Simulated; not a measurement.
# Gd2Pd6B2, r2SCAN: a self-consistent calculation at fixed positions

Program: an electronic-structure code (development build), plane waves with its own PAW datasets. The cell is a slab in vacuum. It was generated, and needn't be a real material.

## Input

Lengths are in Å, energies in eV and positions fractional. Keys for the starting density, mixing and convergence are left out.

```yaml
crystal:
  lattice:
    - [4.150406, 0.0, 0.0]
    - [0.038152, 4.171746, 0.0]
    - [0.0, 0.0, 23.32353472]
  atoms:
    - { symbol: Gd, position: [0.991031, 0.982789, 0.45769224] }
    - { symbol: Gd, position: [0.948621, 0.971843, 0.63556124] }
    - { symbol: Pd, position: [0.980771, 0.512653, 0.36443876] }
    - { symbol: Pd, position: [0.972736, 0.469419, 0.54656906] }
    - { symbol: Pd, position: [0.485928, 0.000527, 0.37064968] }
    - { symbol: Pd, position: [0.487354, 0.971596, 0.54615997] }
    - { symbol: Pd, position: [0.477939, 0.489871, 0.45828946] }
    - { symbol: Pd, position: [0.484907, 0.485762, 0.63424345] }
    - { symbol: B, position: [0.515261, 0.50936, 0.36918458] }
    - { symbol: B, position: [0.475773, 0.477755, 0.5424107] }
kpoints:
  mp_grid: { grid: [4, 4, 1], shift: [0.0, 0.5, 0.0] }
magnetization:
  spin_polarized: false
scf:
  occupations: { method: fermi_dirac }
hamiltonian:
  pseudopotentials: { kind: paw }
  xc: r2scan
efield:
  axis: 3
  dipole_correction: true
basis:
  ecutwfc: 500
```

## Result

- Free energy: -60906.4728 eV per cell, -6090.6473 eV per atom (its zero depends on the PAW datasets)
- Energy extrapolated to zero smearing: -60906.2824 eV per cell
- Valence electrons: 150
- k-points at the start of the run: 8
- Spin: not polarised

Electrons near each atom are the smooth valence density's integral over a sphere (radii in Å: Gd 1.40, Pd 1.40, B 1.15). The spheres may overlap, only waves up to 11 Å⁻¹ are summed, and the values aren't ionic charges.

| Atom | Electrons |
|---|---|
| Gd 1 | 15.99 |
| Gd 2 | 15.91 |
| Pd 3 | 17.48 |
| Pd 4 | 17.70 |
| Pd 5 | 17.50 |
| Pd 6 | 17.70 |
| Pd 7 | 17.76 |
| Pd 8 | 17.45 |
| B 9 | 3.20 |
| B 10 | 3.46 |

Long-wave Fourier components of the smooth valence density, as its integral over the cell times exp(-iG·r), in electrons:

| h k l | d, Å | Re | Im |
|---|---|---|---|
| 0 0 1 | 23.323 | -121 | -0.13 |
| 0 0 2 | 11.662 | 53.7 | -0.05 |
| 0 0 3 | 7.774 | 9.51 | 1.05 |
| 0 0 4 | 5.831 | -34.6 | -2.98 |
| 0 0 5 | 4.665 | 19.0 | 5.01 |
| 0 1 0 | 4.172 | -6.19 | 2.30 |
| 1 0 0 | 4.150 | -6.81 | 3.27 |
| 0 1 1 | 4.107 | 5.05 | -1.08 |
| 0 1 -1 | 4.107 | 4.25 | -1.97 |
| 1 0 1 | 4.086 | 3.72 | -2.61 |
| 1 0 -1 | 4.086 | 8.05 | -1.44 |
| 0 1 2 | 3.928 | -1.99 | -0.06 |
| 0 1 -2 | 3.928 | -0.64 | -0.41 |
| 1 0 2 | 3.910 | -0.25 | -0.38 |

This state isn't known to be the ground state.
